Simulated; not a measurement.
# Bi3Ru2, PBE: a self-consistent calculation at fixed positions

Program: an electronic-structure code (development build), plane waves with its own PAW datasets. The cell is a known structure type with other elements put in, then strained and with its atoms displaced. It was generated, and needn't be a real material.

## Input

Lengths are in Å, energies in eV and positions fractional. Keys for the starting density, mixing and convergence are left out.

```yaml
crystal:
  lattice:
    - [-2.280034, 3.726719, 4.479937]
    - [4.310692, -0.118769, -0.028745]
    - [2.089913, 3.527216, -4.417243]
  atoms:
    - { symbol: Bi, position: [0.96728, 0.995993, 0.961288] }
    - { symbol: Ru, position: [0.69572, 0.183711, 0.290542] }
    - { symbol: Ru, position: [0.258154, 0.76759, 0.629858] }
    - { symbol: Bi, position: [0.698427, 0.450794, 0.72873] }
    - { symbol: Bi, position: [0.298001, 0.519245, 0.31024] }
kpoints:
  mp_grid: { grid: [3, 5, 3], shift: [0.5, 0.5, 0.0] }
magnetization:
  spin_polarized: false
scf:
  occupations: { method: fermi_dirac }
  lower_state_search: "off"
hamiltonian:
  pseudopotentials: { kind: paw }
  xc: pbe
basis:
  ecutwfc: 420
```

## Result

- Free energy: -48940.5157 eV per cell, -9788.1031 eV per atom (its zero depends on the PAW datasets)
- Energy extrapolated to zero smearing: -48940.3600 eV per cell
- Valence electrons: 77
- k-points at the start of the run: 23
- Spin: not polarised

Electrons near each atom are the smooth valence density's integral over a sphere (radii in Å: Bi 1.40, Ru 1.40). The spheres may overlap, only waves up to 11 Å⁻¹ are summed, and the values aren't ionic charges.

| Atom | Electrons |
|---|---|
| Bi 1 | 12.83 |
| Ru 2 | 14.65 |
| Ru 3 | 14.78 |
| Bi 4 | 12.89 |
| Bi 5 | 12.86 |

Long-wave Fourier components of the smooth valence density, as its integral over the cell times exp(-iG·r), in electrons:

| h k l | d, Å | Re | Im |
|---|---|---|---|
| 1 0 0 | 5.658 | -0.91 | 1.60 |
| 0 0 1 | 5.564 | -7.21 | 0.34 |
| 1 0 -1 | 4.433 | 13.1 | 4.51 |
| 1 -1 -1 | 3.893 | -0.04 | -3.95 |
| 0 1 0 | 3.854 | -3.33 | -0.62 |
| 1 -1 0 | 3.792 | -11.5 | 1.80 |
| 1 0 1 | 3.623 | 12.3 | 14.1 |
| 0 1 1 | 3.617 | -2.39 | -6.36 |
| 2 -1 -1 | 2.911 | 24.8 | -0.58 |
| 0 1 -1 | 2.853 | 20.9 | -2.78 |
| 2 0 0 | 2.829 | -21.4 | -2.11 |
| 1 -1 -2 | 2.806 | 21.9 | -6.42 |
| 1 1 0 | 2.800 | 29.8 | 7.19 |
| 0 0 2 | 2.782 | -14.1 | 1.84 |

This state isn't known to be the ground state.
